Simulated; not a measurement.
# Cr6Ga2, PBE: a self-consistent calculation at fixed positions

Program: an electronic-structure code (development build), plane waves with its own PAW datasets. The cell matches entry 1524415 of the Crystallography Open Database, at 1.016 times its volume per atom.

## Input

Lengths are in Å, energies in eV and positions fractional. Keys for the starting density, mixing and convergence are left out.

```yaml
crystal:
  lattice:
    - [4.677196, 0.0, 0.0]
    - [0.0, 4.677196, 0.0]
    - [0.0, 0.0, 4.677196]
  atoms:
    - { symbol: Cr, position: [0.25, 0.0, 0.5] }
    - { symbol: Cr, position: [0.5, 0.75, 0.0] }
    - { symbol: Cr, position: [0.75, 0.0, 0.5] }
    - { symbol: Cr, position: [0.5, 0.25, 0.0] }
    - { symbol: Cr, position: [0.0, 0.5, 0.75] }
    - { symbol: Cr, position: [0.0, 0.5, 0.25] }
    - { symbol: Ga, position: [0.0, 0.0, 0.0] }
    - { symbol: Ga, position: [0.5, 0.5, 0.5] }
kpoints:
  mp_grid: { grid: [4, 4, 4], shift: [0.0, 0.0, 0.0] }
magnetization:
  spin_polarized: false
scf:
  occupations: { method: gaussian, width: 0.0225 }
  lower_state_search: "off"
hamiltonian:
  pseudopotentials: { kind: paw }
  xc: pbe
basis:
  ecutwfc: 420
```

## Result

- Free energy: -27832.6527 eV per cell, -3479.0816 eV per atom (its zero depends on the PAW datasets)
- Energy extrapolated to zero smearing: -27832.6527 eV per cell
- Valence electrons: 110
- k-points at the start of the run: 10
- Spin: not polarised

Electrons near each atom are the smooth valence density's integral over a sphere (radii in Å: Cr 1.40, Ga 1.40). The spheres may overlap, only waves up to 11 Å⁻¹ are summed, and the values aren't ionic charges.

| Atom | Electrons |
|---|---|
| Cr 1 | 13.69 |
| Cr 2 | 13.69 |
| Cr 3 | 13.69 |
| Cr 4 | 13.69 |
| Cr 5 | 13.69 |
| Cr 6 | 13.69 |
| Ga 7 | 12.62 |
| Ga 8 | 12.62 |

Long-wave Fourier components of the smooth valence density, as its integral over the cell times exp(-iG·r), in electrons:

| h k l | d, Å | Re | Im |
|---|---|---|---|
| 0 1 1 | 3.307 | -0.83 | 0.00 |
| 0 1 -1 | 3.307 | -0.83 | 0.00 |
| 1 0 1 | 3.307 | -0.83 | 0.00 |
| 1 0 -1 | 3.307 | -0.83 | 0.00 |
| 1 1 0 | 3.307 | -0.83 | 0.00 |
| 1 -1 0 | 3.307 | -0.83 | 0.00 |
| 0 0 2 | 2.339 | 31.0 | 0.00 |
| 0 2 0 | 2.339 | 31.0 | 0.00 |
| 2 0 0 | 2.339 | 31.0 | 0.00 |
| 0 1 2 | 2.092 | 27.4 | 0.00 |
| 0 1 -2 | 2.092 | 27.4 | 0.00 |
| 0 2 1 | 2.092 | -27.4 | 0.00 |
| 0 2 -1 | 2.092 | -27.4 | 0.00 |
| 1 0 2 | 2.092 | -27.4 | 0.00 |

This state isn't known to be the ground state.
